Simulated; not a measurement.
# PdHgCl6Cs2, r2SCAN50: a self-consistent calculation at fixed positions

Program: an electronic-structure code (development build), plane waves with its own PAW datasets. The cell is strained, with displaced atoms. It was generated, and needn't be a real material.

## Input

Lengths are in Å, energies in eV and positions fractional. Keys for the starting density, mixing and convergence are left out.

```yaml
crystal:
  lattice:
    - [-0.041796, 7.544824, 0.047964]
    - [7.634809, -0.041796, -0.083613]
    - [3.857675, 3.716425, -5.537008]
  atoms:
    - { symbol: Pd, position: [0.009363, 0.003791, 0.987686] }
    - { symbol: Hg, position: [0.500617, 0.522407, 0.99122] }
    - { symbol: Cl, position: [0.28686, 0.278108, 0.428579] }
    - { symbol: Cl, position: [0.718807, 0.717784, 0.557994] }
    - { symbol: Cs, position: [0.752705, 0.247452, 0.505079] }
    - { symbol: Cs, position: [0.251434, 0.747019, 0.507118] }
    - { symbol: Cl, position: [0.230434, 0.222053, 0.982134] }
    - { symbol: Cl, position: [0.218576, 0.781074, 0.998096] }
    - { symbol: Cl, position: [0.79595, 0.7912, 0.990873] }
    - { symbol: Cl, position: [0.793261, 0.232509, 0.994424] }
kpoints:
  mp_grid: { grid: [2, 2, 2], shift: [0, 0, 0] }
magnetization:
  spin_polarized: false
scf:
  occupations: { method: fermi_dirac }
hamiltonian:
  pseudopotentials: { kind: paw }
  xc: r2scan50
basis:
  ecutwfc: 500
```

## Result

The hybrid ran on the mesh above. Its free energy and density were then corrected to a 3×3×3 mesh, by adding the change that an r2SCAN run showed between the two meshes.

- Free energy: -38692.7123 eV per cell, -3869.2712 eV per atom (its zero depends on the PAW datasets)
- Valence electrons: 98
- k-points at the start of the run: 8
- Spin: not polarised

Electrons near each atom are the smooth valence density's integral over a sphere (radii in Å: Pd 1.40, Hg 1.40, Cl 1.28, Cs 1.40). The spheres may overlap, only waves up to 11 Å⁻¹ are summed, and the values aren't ionic charges.

| Atom | Electrons |
|---|---|
| Pd 1 | 17.31 |
| Hg 2 | 18.42 |
| Cl 3 | 6.21 |
| Cl 4 | 6.21 |
| Cs 5 | 6.66 |
| Cs 6 | 6.66 |
| Cl 7 | 6.27 |
| Cl 8 | 6.27 |
| Cl 9 | 6.31 |
| Cl 10 | 6.23 |

Long-wave Fourier components of the smooth valence density, as its integral over the cell times exp(-iG·r), in electrons:

| h k l | d, Å | Re | Im |
|---|---|---|---|
| 0 1 1 | 6.343 | 0.78 | 2.25 |
| 1 0 0 | 6.265 | 1.23 | -1.13 |
| 0 1 0 | 6.214 | 0.81 | 1.80 |
| 1 0 1 | 6.192 | 1.71 | -0.68 |
| 0 0 1 | 5.518 | 32.6 | 3.42 |
| 1 -1 0 | 5.395 | 32.1 | 1.25 |
| 1 1 1 | 5.337 | 32.4 | -0.98 |
| 1 -1 -1 | 3.905 | 29.3 | -0.66 |
| 1 1 2 | 3.849 | 29.4 | -1.52 |
| 1 1 0 | 3.824 | 28.9 | -2.81 |
| 0 2 1 | 3.817 | 28.5 | -1.77 |
| 1 -1 1 | 3.811 | 28.5 | 2.80 |
| 2 0 1 | 3.772 | 29.1 | 0.75 |
| 0 1 2 | 3.343 | 7.30 | 2.79 |

This state isn't known to be the ground state.
